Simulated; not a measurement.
# Rh6CaAs4, PBE: a self-consistent calculation at fixed positions

Program: an electronic-structure code (development build), plane waves with its own PAW datasets. The cell is strained, with displaced atoms. It was generated, and needn't be a real material.

## Input

Lengths are in Å, energies in eV and positions fractional. Keys for the starting density, mixing and convergence are left out.

```yaml
crystal:
  lattice:
    - [7.210237, 0.013605, 0.073898]
    - [-3.593336, 6.430133, -0.040903]
    - [0.038534, -0.002381, 3.84831]
  atoms:
    - { symbol: Rh, position: [0.543737, 0.465334, 0.002739] }
    - { symbol: Rh, position: [0.912064, 0.449648, 0.966387] }
    - { symbol: Rh, position: [0.540346, 0.064497, 0.000522] }
    - { symbol: Ca, position: [0.009081, 0.991271, 0.067382] }
    - { symbol: As, position: [0.7971, 0.180194, 0.528978] }
    - { symbol: As, position: [0.382339, 0.235738, 0.49057] }
    - { symbol: As, position: [0.801357, 0.60519, 0.497894] }
    - { symbol: As, position: [0.336261, 0.675379, 0.002047] }
    - { symbol: Rh, position: [0.23208, 0.81499, 0.543796] }
    - { symbol: Rh, position: [0.58953, 0.786991, 0.453916] }
    - { symbol: Rh, position: [0.212046, 0.399291, 0.471861] }
kpoints:
  mp_grid: { grid: [3, 3, 5], shift: [0.5, 0.5, 0.5] }
magnetization:
  spin_polarized: false
scf:
  occupations: { method: fermi_dirac }
  lower_state_search: "off"
hamiltonian:
  pseudopotentials: { kind: paw }
  xc: pbe
basis:
  ecutwfc: 420
```

## Result

- Free energy: -59663.8192 eV per cell, -5423.9836 eV per atom (its zero depends on the PAW datasets)
- Energy extrapolated to zero smearing: -59663.7243 eV per cell
- Valence electrons: 172
- k-points at the start of the run: 23
- Spin: not polarised

Electrons near each atom are the smooth valence density's integral over a sphere (radii in Å: Rh 1.40, Ca 1.40, As 1.40). The spheres may overlap, only waves up to 11 Å⁻¹ are summed, and the values aren't ionic charges.

| Atom | Electrons |
|---|---|
| Rh 1 | 16.52 |
| Rh 2 | 16.35 |
| Rh 3 | 16.36 |
| Ca 4 | 8.51 |
| As 5 | 14.34 |
| As 6 | 14.73 |
| As 7 | 14.35 |
| As 8 | 14.60 |
| Rh 9 | 16.36 |
| Rh 10 | 16.48 |
| Rh 11 | 16.63 |

Long-wave Fourier components of the smooth valence density, as its integral over the cell times exp(-iG·r), in electrons:

| h k l | d, Å | Re | Im |
|---|---|---|---|
| 0 1 0 | 6.437 | -19.4 | 0.88 |
| 1 0 0 | 6.300 | -24.2 | -1.28 |
| 1 -1 0 | 6.280 | -14.9 | 3.85 |
| 0 0 1 | 3.848 | -15.8 | -1.70 |
| 1 1 0 | 3.693 | -0.75 | -4.78 |
| 1 -2 0 | 3.681 | -8.50 | 8.03 |
| 2 -1 0 | 3.604 | -1.85 | -5.62 |
| 1 0 1 | 3.309 | -6.54 | 9.38 |
| 1 -1 1 | 3.308 | -7.98 | -16.9 |
| 0 1 -1 | 3.304 | -6.82 | 0.04 |
| 0 1 1 | 3.301 | -4.27 | -3.14 |
| 1 0 -1 | 3.259 | -5.16 | 2.27 |
| 1 -1 -1 | 3.255 | -17.8 | 5.95 |
| 0 2 0 | 3.218 | -2.09 | -0.31 |

This state isn't known to be the ground state.
